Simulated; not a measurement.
# H2In4, PBE: a self-consistent calculation at fixed positions

Program: an electronic-structure code (development build), plane waves with its own PAW datasets. The cell is a known structure type with other elements put in, at an estimated volume. It was generated, and needn't be a real material.

## Input

Lengths are in Å, energies in eV and positions fractional. Keys for the starting density, mixing and convergence are left out.

```yaml
crystal:
  lattice:
    - [0.0, 3.867123, 3.867123]
    - [3.867123, 0.0, 3.867123]
    - [3.867123, 3.867123, 0.0]
  atoms:
    - { symbol: H, position: [0.0, 0.0, 0.0] }
    - { symbol: H, position: [0.25, 0.25, 0.25] }
    - { symbol: In, position: [0.625, 0.625, 0.625] }
    - { symbol: In, position: [0.125, 0.625, 0.625] }
    - { symbol: In, position: [0.625, 0.625, 0.125] }
    - { symbol: In, position: [0.625, 0.125, 0.625] }
kpoints:
  mp_grid: { grid: [4, 4, 4], shift: [0.0, 0.0, 0.0] }
magnetization:
  spin_polarized: false
scf:
  occupations: { method: fermi_dirac, width: 0.0872 }
  lower_state_search: "off"
hamiltonian:
  pseudopotentials: { kind: paw }
  xc: pbe
basis:
  ecutwfc: 420
```

## Result

- Free energy: -22416.2795 eV per cell, -3736.0466 eV per atom (its zero depends on the PAW datasets)
- Energy extrapolated to zero smearing: -22416.2315 eV per cell
- Valence electrons: 54
- k-points at the start of the run: 8
- Spin: not polarised

Electrons near each atom are the smooth valence density's integral over a sphere (radii in Å: H 0.66, In 1.40). The spheres may overlap, only waves up to 11 Å⁻¹ are summed, and the values aren't ionic charges.

| Atom | Electrons |
|---|---|
| H 1 | 0.50 |
| H 2 | 0.50 |
| In 3 | 11.69 |
| In 4 | 11.69 |
| In 5 | 11.69 |
| In 6 | 11.69 |

Long-wave Fourier components of the smooth valence density, as its integral over the cell times exp(-iG·r), in electrons:

| h k l | d, Å | Re | Im |
|---|---|---|---|
| 0 0 1 | 4.465 | -13.0 | 13.0 |
| 0 1 0 | 4.465 | -13.0 | 13.0 |
| 1 0 0 | 4.465 | -13.0 | 13.0 |
| 1 1 1 | 4.465 | -13.0 | -13.0 |
| 0 1 -1 | 2.735 | 1.40 | 0.00 |
| 1 0 -1 | 2.735 | 1.40 | 0.00 |
| 1 1 2 | 2.735 | 1.40 | 0.00 |
| 1 2 1 | 2.735 | 1.40 | 0.00 |
| 1 -1 0 | 2.735 | 1.40 | 0.00 |
| 2 1 1 | 2.735 | 1.40 | 0.00 |
| 0 1 2 | 2.332 | 8.64 | 8.64 |
| 0 2 1 | 2.332 | 8.64 | 8.64 |
| 1 0 2 | 2.332 | 8.64 | 8.64 |
| 1 1 -1 | 2.332 | 8.64 | -8.64 |

This state isn't known to be the ground state.
